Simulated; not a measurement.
# Ti2N2Br2, r2SCAN with spin-orbit coupling: a self-consistent calculation at fixed positions

Program: an electronic-structure code (development build), plane waves with its own PAW datasets. The cell is strained, with displaced atoms. It was generated, and needn't be a real material.

## Input

Lengths are in Å, energies in eV and positions fractional. Keys for the starting density, mixing and convergence are left out.

```yaml
crystal:
  lattice:
    - [3.875121, -0.088381, -0.047356]
    - [-0.075372, 3.356372, 0.004924]
    - [-0.100475, 0.01225, 8.25597]
  atoms:
    - { symbol: Ti, position: [0.01708, 0.514432, 0.084888], spin: 1, spin_axis: [-0.01217, 0.00148, 0.99992] }
    - { symbol: Ti, position: [0.505034, 0.99904, 0.912762], spin: 1, spin_axis: [-0.01217, 0.00148, 0.99992] }
    - { symbol: "N", position: [0.993492, 0.98525, 0.945022] }
    - { symbol: "N", position: [0.502651, 0.505768, 0.046598] }
    - { symbol: Br, position: [0.026593, 0.989737, 0.326628] }
    - { symbol: Br, position: [0.509166, 0.479102, 0.674463] }
kpoints:
  mp_grid: { grid: [5, 5, 2], shift: [0.0, 0.0, 0.0] }
magnetization:
  noncollinear: true
  spin_orbit: true
scf:
  occupations: { method: gaussian, width: 0.0214 }
hamiltonian:
  pseudopotentials: { kind: paw_fr }
  xc: r2scan
basis:
  ecutwfc: 500
```

## Result

- Free energy: -11365.0746 eV per cell, -1894.1791 eV per atom (its zero depends on the PAW datasets)
- Energy extrapolated to zero smearing: -11365.0746 eV per cell
- Valence electrons: 48
- k-points at the start of the run: 50
- Spin: spinor wavefunctions, with every site's spin moment under 0.01 μB

Electrons near each atom are the smooth valence density's integral over a sphere (radii in Å: Ti 1.40, N 1.02, Br 1.40). The spheres may overlap, only waves up to 11 Å⁻¹ are summed, and the values aren't ionic charges.

| Atom | Electrons |
|---|---|
| Ti 1 | 11.62 |
| Ti 2 | 11.69 |
| N 3 | 5.07 |
| N 4 | 5.09 |
| Br 5 | 6.13 |
| Br 6 | 6.15 |

Long-wave Fourier components of the smooth valence density, as the integral over the cell of the density times exp(-iG·r), in electrons:

| h k l | d, Å | Re | Im |
|---|---|---|---|
| 0 0 1 | 8.254 | 22.1 | 0.40 |
| 0 0 2 | 4.127 | 9.84 | 0.51 |
| 1 0 0 | 3.871 | -0.11 | -0.84 |
| 1 0 -1 | 3.538 | 1.30 | 12.1 |
| 1 0 1 | 3.473 | -1.37 | -12.2 |
| 0 1 0 | 3.354 | 0.04 | 1.02 |
| 0 1 1 | 3.109 | 0.67 | 5.48 |
| 0 1 -1 | 3.105 | -0.92 | -3.18 |
| 1 0 -2 | 2.858 | 0.45 | 4.12 |
| 1 0 2 | 2.790 | -0.47 | -4.09 |
| 0 0 3 | 2.751 | 7.94 | 0.24 |
| 0 1 2 | 2.606 | -0.32 | 19.0 |
| 0 1 -2 | 2.600 | -0.37 | -17.5 |
| 1 -1 0 | 2.594 | -2.47 | -0.63 |

This state isn't known to be the ground state.
